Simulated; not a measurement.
# AuF5Cu, PBE +U: a self-consistent calculation at fixed positions

Program: an electronic-structure code (development build), plane waves with its own PAW datasets. The cell is strained, with displaced atoms. It was generated, and needn't be a real material.

## Input

Lengths are in Å, energies in eV and positions fractional. Keys for the starting density, mixing and convergence are left out.

```yaml
crystal:
  lattice:
    - [5.495542, 0.013833, -0.014563]
    - [0.044356, 4.995033, 0.000223]
    - [-0.57304, -1.122059, 3.468018]
  atoms:
    - { symbol: Au, position: [0.011669, 0.971285, 0.964909] }
    - { symbol: F, position: [0.148713, 0.258642, 0.813158] }
    - { symbol: F, position: [0.867984, 0.723977, 0.210975] }
    - { symbol: F, position: [0.479923, 0.501505, 0.495397] }
    - { symbol: F, position: [0.700586, 0.139795, 0.90527] }
    - { symbol: F, position: [0.318634, 0.86596, 0.133846] }
    - { symbol: Cu, position: [0.484129, 0.491668, 0.028428] }
kpoints:
  mp_grid: { grid: [4, 4, 5], shift: [0.0, 0.0, 0.0] }
magnetization:
  spin_polarized: false
scf:
  occupations: { method: tetrahedron }
hamiltonian:
  pseudopotentials: { kind: paw }
  xc: pbe
  hubbard: { projectors: atomic, sites: [{ species: Cu, l: d, u_eff: 4.46 }] }
basis:
  ecutwfc: 420
```

## Result

- Free energy: -23809.3569 eV per cell, -3401.3367 eV per atom (its zero depends on the PAW datasets)
- Valence electrons: 73
- k-points at the start of the run: 42
- Spin: not polarised

Electrons near each atom are the smooth valence density's integral over a sphere (radii in Å: Au 1.40, F 0.96, Cu 1.40). The spheres may overlap, only waves up to 11 Å⁻¹ are summed, and the values aren't ionic charges.

| Atom | Electrons |
|---|---|
| Au 1 | 18.45 |
| F 2 | 6.72 |
| F 3 | 6.66 |
| F 4 | 6.75 |
| F 5 | 6.72 |
| F 6 | 6.77 |
| Cu 7 | 19.10 |

Eigenvalues of the Hubbard occupation matrices (for one spin):

- Cu 7 3d: 0.76 0.99 1.00 1.00 1.00

Long-wave Fourier components of the smooth valence density, as its integral over the cell times exp(-iG·r), in electrons:

| h k l | d, Å | Re | Im |
|---|---|---|---|
| 1 0 0 | 5.422 | -4.10 | -3.79 |
| 0 1 0 | 4.753 | -1.19 | 1.66 |
| 1 -1 0 | 3.646 | 31.2 | -2.20 |
| 1 1 0 | 3.506 | 29.4 | 3.95 |
| 0 0 1 | 3.467 | 33.9 | -1.45 |
| 0 1 -1 | 3.330 | -7.56 | -5.64 |
| 1 0 -1 | 3.164 | 0.74 | -6.84 |
| 1 1 -1 | 3.017 | 21.3 | 2.68 |
| 1 0 1 | 2.726 | 2.26 | 3.86 |
| 2 0 0 | 2.711 | 19.5 | 3.56 |
| 1 -1 1 | 2.688 | 5.08 | -0.59 |
| 0 1 1 | 2.463 | 18.3 | 3.87 |
| 2 -1 0 | 2.396 | 1.02 | -7.66 |
| 0 2 0 | 2.376 | 15.5 | 3.51 |

This state isn't known to be the ground state.
